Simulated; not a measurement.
# As2Li2O6, PBE: a self-consistent calculation at fixed positions

Program: an electronic-structure code (development build), plane waves with its own PAW datasets. The cell is strained, with displaced atoms. It was generated, and needn't be a real material.

## Input

Lengths are in Å, energies in eV and positions fractional. Keys for the starting density, mixing and convergence are left out.

```yaml
crystal:
  lattice:
    - [2.310003, 4.084638, -0.039982]
    - [-2.396394, 4.134515, 0.040562]
    - [-0.050552, -2.739388, 4.656176]
  atoms:
    - { symbol: As, position: [0.34413, 0.345805, 0.003506] }
    - { symbol: As, position: [0.641806, 0.640541, 0.96159] }
    - { symbol: Li, position: [0.160567, 0.148461, 0.394981] }
    - { symbol: Li, position: [0.857789, 0.848233, 0.536067] }
    - { symbol: O, position: [0.27897, 0.552227, 0.767971] }
    - { symbol: O, position: [0.922022, 0.291803, 0.794586] }
    - { symbol: O, position: [0.536593, 0.950794, 0.77873] }
    - { symbol: O, position: [0.69362, 0.467688, 0.22654] }
    - { symbol: O, position: [0.05858, 0.690557, 0.232112] }
    - { symbol: O, position: [0.443845, 0.098125, 0.23996] }
kpoints:
  mp_grid: { grid: [5, 5, 4], shift: [0.5, 0.5, 0.0] }
magnetization:
  spin_polarized: false
scf:
  occupations: { method: fermi_dirac, width: 0.0953 }
  lower_state_search: "off"
hamiltonian:
  pseudopotentials: { kind: paw }
  xc: pbe
basis:
  ecutwfc: 420
```

## Result

- Free energy: -13525.1538 eV per cell, -1352.5154 eV per atom (its zero depends on the PAW datasets)
- Energy extrapolated to zero smearing: -13525.1538 eV per cell
- Valence electrons: 72
- k-points at the start of the run: 51
- Spin: not polarised

Electrons near each atom are the smooth valence density's integral over a sphere (radii in Å: As 1.40, Li 1.40, O 0.95). The spheres may overlap, only waves up to 11 Å⁻¹ are summed, and the values aren't ionic charges.

| Atom | Electrons |
|---|---|
| As 1 | 16.67 |
| As 2 | 16.61 |
| Li 3 | 3.77 |
| Li 4 | 3.65 |
| O 5 | 5.95 |
| O 6 | 5.89 |
| O 7 | 5.83 |
| O 8 | 5.90 |
| O 9 | 5.78 |
| O 10 | 5.78 |

Long-wave Fourier components of the smooth valence density, as the integral over the cell of the density times exp(-iG·r), in electrons:

| h k l | d, Å | Re | Im |
|---|---|---|---|
| 0 0 1 | 4.654 | 24.5 | 1.32 |
| 0 1 0 | 3.984 | -15.0 | -1.54 |
| 1 1 -1 | 3.942 | -9.54 | -2.42 |
| 1 0 0 | 3.855 | -13.9 | -0.97 |
| 1 0 -1 | 3.546 | -13.3 | 1.20 |
| 1 1 0 | 3.541 | -11.0 | 0.69 |
| 0 1 -1 | 3.503 | -14.1 | -1.10 |
| 0 1 1 | 2.703 | -14.4 | -2.13 |
| 1 1 -2 | 2.661 | -10.8 | 1.87 |
| 1 0 1 | 2.605 | -12.9 | -1.55 |
| 1 2 -1 | 2.389 | 8.57 | 0.85 |
| 1 -1 0 | 2.352 | 9.54 | -1.38 |
| 2 1 -1 | 2.346 | 9.30 | -2.57 |
| 1 0 -2 | 2.331 | -4.32 | 1.63 |

This state isn't known to be the ground state.
